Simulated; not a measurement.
# SbMn2Na3O6, PBE: a self-consistent calculation at fixed positions

Program: an electronic-structure code (development build), plane waves with its own PAW datasets. The cell matches entry 7700060 of the Crystallography Open Database, at 1.006 times its volume per atom.

## Input

Lengths are in Å, energies in eV and positions fractional. Keys for the starting density, mixing and convergence are left out.

```yaml
crystal:
  lattice:
    - [2.750455, 4.751577, 0.0]
    - [2.750455, -4.751577, 0.0]
    - [1.861643, 0.0, -5.411089]
  atoms:
    - { symbol: Sb, position: [0.0, 0.0, 0.0] }
    - { symbol: Mn, position: [0.6664, 0.3336, 0.0] }
    - { symbol: Mn, position: [0.3336, 0.6664, 0.0] }
    - { symbol: Na, position: [0.5, 0.5, 0.5] }
    - { symbol: Na, position: [0.8328, 0.1672, 0.5] }
    - { symbol: Na, position: [0.1672, 0.8328, 0.5] }
    - { symbol: O, position: [0.6316, 0.943, 0.2094] }
    - { symbol: O, position: [0.057, 0.3684, 0.7906] }
    - { symbol: O, position: [0.3684, 0.057, 0.7906] }
    - { symbol: O, position: [0.943, 0.6316, 0.2094] }
    - { symbol: O, position: [0.7579, 0.7579, 0.8039] }
    - { symbol: O, position: [0.2421, 0.2421, 0.1961] }
kpoints:
  mp_grid: { grid: [4, 4, 4], shift: [0.5, 0.5, 0.5] }
magnetization:
  spin_polarized: false
scf:
  occupations: { method: fermi_dirac }
  lower_state_search: "off"
hamiltonian:
  pseudopotentials: { kind: paw }
  xc: pbe
basis:
  ecutwfc: 420
```

## Result

- Free energy: -22145.6765 eV per cell, -1845.4730 eV per atom (its zero depends on the PAW datasets)
- Energy extrapolated to zero smearing: -22145.4973 eV per cell
- Valence electrons: 108
- k-points at the start of the run: 20
- Spin: not polarised

Electrons near each atom are the smooth valence density's integral over a sphere (radii in Å: Sb 1.40, Mn 1.40, Na 1.40, O 0.95). The spheres may overlap, only waves up to 11 Å⁻¹ are summed, and the values aren't ionic charges.

| Atom | Electrons |
|---|---|
| Sb 1 | 13.89 |
| Mn 2 | 14.34 |
| Mn 3 | 14.34 |
| Na 4 | 8.42 |
| Na 5 | 8.46 |
| Na 6 | 8.46 |
| O 7 | 5.67 |
| O 8 | 5.67 |
| O 9 | 5.67 |
| O 10 | 5.67 |
| O 11 | 5.69 |
| O 12 | 5.69 |

Long-wave Fourier components of the smooth valence density, as its integral over the cell times exp(-iG·r), in electrons:

| h k l | d, Å | Re | Im |
|---|---|---|---|
| 0 0 1 | 5.411 | 23.9 | 0.00 |
| 1 -1 0 | 4.752 | 1.50 | 0.00 |
| 0 1 0 | 4.563 | 2.04 | 0.00 |
| 1 0 0 | 4.563 | 2.04 | 0.00 |
| 0 1 1 | 4.115 | 0.66 | 0.00 |
| 1 0 1 | 4.115 | 0.66 | 0.00 |
| 1 -1 1 | 3.570 | 0.06 | 0.00 |
| 1 -1 -1 | 3.570 | 0.06 | 0.00 |
| 0 1 -1 | 3.082 | -1.87 | 0.00 |
| 1 0 -1 | 3.082 | -1.87 | 0.00 |
| 1 1 1 | 2.714 | 8.43 | 0.00 |
| 0 0 2 | 2.705 | 25.3 | 0.00 |
| 1 -2 0 | 2.705 | 5.00 | 0.00 |
| 2 -1 0 | 2.705 | 5.00 | 0.00 |

This state isn't known to be the ground state.
